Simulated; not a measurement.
# Be8Fe4, r2SCAN: a self-consistent calculation at fixed positions

Program: an electronic-structure code (development build), plane waves with its own PAW datasets. The cell matches entry 7221338 of the Crystallography Open Database, at 1.011 times its volume per atom.

## Input

Lengths are in Å, energies in eV and positions fractional. Keys for the starting density, mixing and convergence are left out.

```yaml
crystal:
  lattice:
    - [4.23774, 0.0, 0.0]
    - [-2.11887, 3.669994, 0.0]
    - [0.0, 0.0, 6.894958]
  atoms:
    - { symbol: Be, position: [0.83031, 0.66062, 0.25] }
    - { symbol: Be, position: [0.16969, 0.83031, 0.75] }
    - { symbol: Be, position: [0.33938, 0.16969, 0.25] }
    - { symbol: Be, position: [0.16969, 0.33938, 0.75] }
    - { symbol: Be, position: [0.83031, 0.16969, 0.25] }
    - { symbol: Be, position: [0.66062, 0.83031, 0.75] }
    - { symbol: Be, position: [0.0, 0.0, 0.0] }
    - { symbol: Be, position: [0.0, 0.0, 0.5] }
    - { symbol: Fe, position: [0.3333, 0.6667, 0.06161] }
    - { symbol: Fe, position: [0.6666, 0.3333, 0.56161] }
    - { symbol: Fe, position: [0.3333, 0.6667, 0.43839] }
    - { symbol: Fe, position: [0.6667, 0.3334, 0.93839] }
kpoints:
  mp_grid: { grid: [5, 5, 3], shift: [0.0, 0.0, 0.5] }
magnetization:
  spin_polarized: false
scf:
  occupations: { method: fermi_dirac }
  lower_state_search: "off"
hamiltonian:
  pseudopotentials: { kind: paw }
  xc: r2scan
basis:
  ecutwfc: 500
```

## Result

- Free energy: -18689.9010 eV per cell, -1557.4918 eV per atom (its zero depends on the PAW datasets)
- Energy extrapolated to zero smearing: -18689.6769 eV per cell
- Valence electrons: 80
- k-points at the start of the run: 24
- Spin: not polarised

Electrons near each atom are the smooth valence density's integral over a sphere (radii in Å: Be 1.31, Fe 1.40). The spheres may overlap, only waves up to 11 Å⁻¹ are summed, and the values aren't ionic charges.

| Atom | Electrons |
|---|---|
| Be 1 | 2.52 |
| Be 2 | 2.52 |
| Be 3 | 2.52 |
| Be 4 | 2.52 |
| Be 5 | 2.52 |
| Be 6 | 2.52 |
| Be 7 | 2.49 |
| Be 8 | 2.49 |
| Fe 9 | 15.94 |
| Fe 10 | 15.94 |
| Fe 11 | 15.94 |
| Fe 12 | 15.94 |

Long-wave Fourier components of the smooth valence density, as its integral over the cell times exp(-iG·r), in electrons:

| h k l | d, Å | Re | Im |
|---|---|---|---|
| 0 1 0 | 3.670 | -22.6 | 0.00 |
| 1 0 0 | 3.670 | -22.6 | 0.00 |
| 1 -1 0 | 3.670 | -22.6 | -0.01 |
| 0 0 2 | 3.447 | 31.8 | 0.00 |
| 0 1 1 | 3.240 | 14.2 | 0.00 |
| 0 1 -1 | 3.240 | -14.3 | 0.01 |
| 1 0 1 | 3.240 | -14.2 | 0.00 |
| 1 0 -1 | 3.240 | 14.3 | 0.01 |
| 1 -1 1 | 3.240 | 14.2 | 0.00 |
| 1 -1 -1 | 3.240 | -14.2 | 0.00 |
| 0 1 2 | 2.513 | -14.2 | 0.00 |
| 0 1 -2 | 2.513 | -14.2 | 0.01 |
| 1 0 2 | 2.513 | -14.2 | 0.00 |
| 1 0 -2 | 2.513 | -14.2 | -0.01 |

This state isn't known to be the ground state.
